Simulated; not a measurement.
# Si4N6Na2, PBE: a self-consistent calculation at fixed positions

Program: an electronic-structure code (development build), plane waves with its own PAW datasets. The cell matches entry 4030500 of the Crystallography Open Database, at 1.040 times its volume per atom.

## Input

Lengths are in Å, energies in eV and positions fractional. Keys for the starting density, mixing and convergence are left out.

```yaml
crystal:
  lattice:
    - [4.796066, 2.787068, 0.0]
    - [4.796066, -2.787068, 0.0]
    - [0.0, 0.0, -4.941954]
  atoms:
    - { symbol: Si, position: [0.019, 0.323, 0.0] }
    - { symbol: Si, position: [0.981, 0.677, 0.5] }
    - { symbol: Si, position: [0.677, 0.981, 0.0] }
    - { symbol: Si, position: [0.323, 0.019, 0.5] }
    - { symbol: "N", position: [0.077, 0.373, 0.627] }
    - { symbol: "N", position: [0.923, 0.627, 0.127] }
    - { symbol: "N", position: [0.627, 0.923, 0.627] }
    - { symbol: "N", position: [0.373, 0.077, 0.127] }
    - { symbol: "N", position: [0.195, 0.805, 0.524] }
    - { symbol: "N", position: [0.805, 0.195, 0.024] }
    - { symbol: Na, position: [0.343, 0.657, 0.025] }
    - { symbol: Na, position: [0.657, 0.343, 0.525] }
kpoints:
  mp_grid: { grid: [4, 4, 4], shift: [0.0, 0.0, 0.0] }
magnetization:
  spin_polarized: false
scf:
  occupations: { method: fermi_dirac }
  lower_state_search: "off"
hamiltonian:
  pseudopotentials: { kind: paw }
  xc: pbe
basis:
  ecutwfc: 420
```

## Result

- Free energy: -7830.3020 eV per cell, -652.5252 eV per atom (its zero depends on the PAW datasets)
- Energy extrapolated to zero smearing: -7830.3020 eV per cell
- Valence electrons: 64
- k-points at the start of the run: 21
- Spin: not polarised

Electrons near each atom are the smooth valence density's integral over a sphere (radii in Å: Si 1.40, N 1.02, Na 1.40). The spheres may overlap, only waves up to 11 Å⁻¹ are summed, and the values aren't ionic charges.

| Atom | Electrons |
|---|---|
| Si 1 | 5.58 |
| Si 2 | 5.58 |
| Si 3 | 5.58 |
| Si 4 | 5.58 |
| N 5 | 5.26 |
| N 6 | 5.26 |
| N 7 | 5.26 |
| N 8 | 5.26 |
| N 9 | 5.23 |
| N 10 | 5.23 |
| Na 11 | 8.40 |
| Na 12 | 8.40 |

Long-wave Fourier components of the smooth valence density, as its integral over the cell times exp(-iG·r), in electrons:

| h k l | d, Å | Re | Im |
|---|---|---|---|
| 0 1 0 | 4.819 | -1.34 | 0.00 |
| 1 0 0 | 4.819 | -1.34 | 0.00 |
| 1 1 0 | 4.796 | 2.74 | 0.00 |
| 0 1 1 | 3.450 | 2.14 | 3.54 |
| 0 1 -1 | 3.450 | -2.14 | 3.54 |
| 1 0 1 | 3.450 | -2.14 | -3.54 |
| 1 0 -1 | 3.450 | 2.14 | -3.54 |
| 1 -1 0 | 2.787 | -15.3 | 0.00 |
| 1 2 0 | 2.773 | -9.96 | 0.00 |
| 2 1 0 | 2.773 | -9.96 | 0.00 |
| 0 0 2 | 2.471 | 19.0 | -17.5 |
| 1 -1 1 | 2.428 | -5.76 | 8.48 |
| 1 -1 -1 | 2.428 | 5.76 | 8.48 |
| 1 2 1 | 2.419 | -2.23 | 2.96 |

This state isn't known to be the ground state.
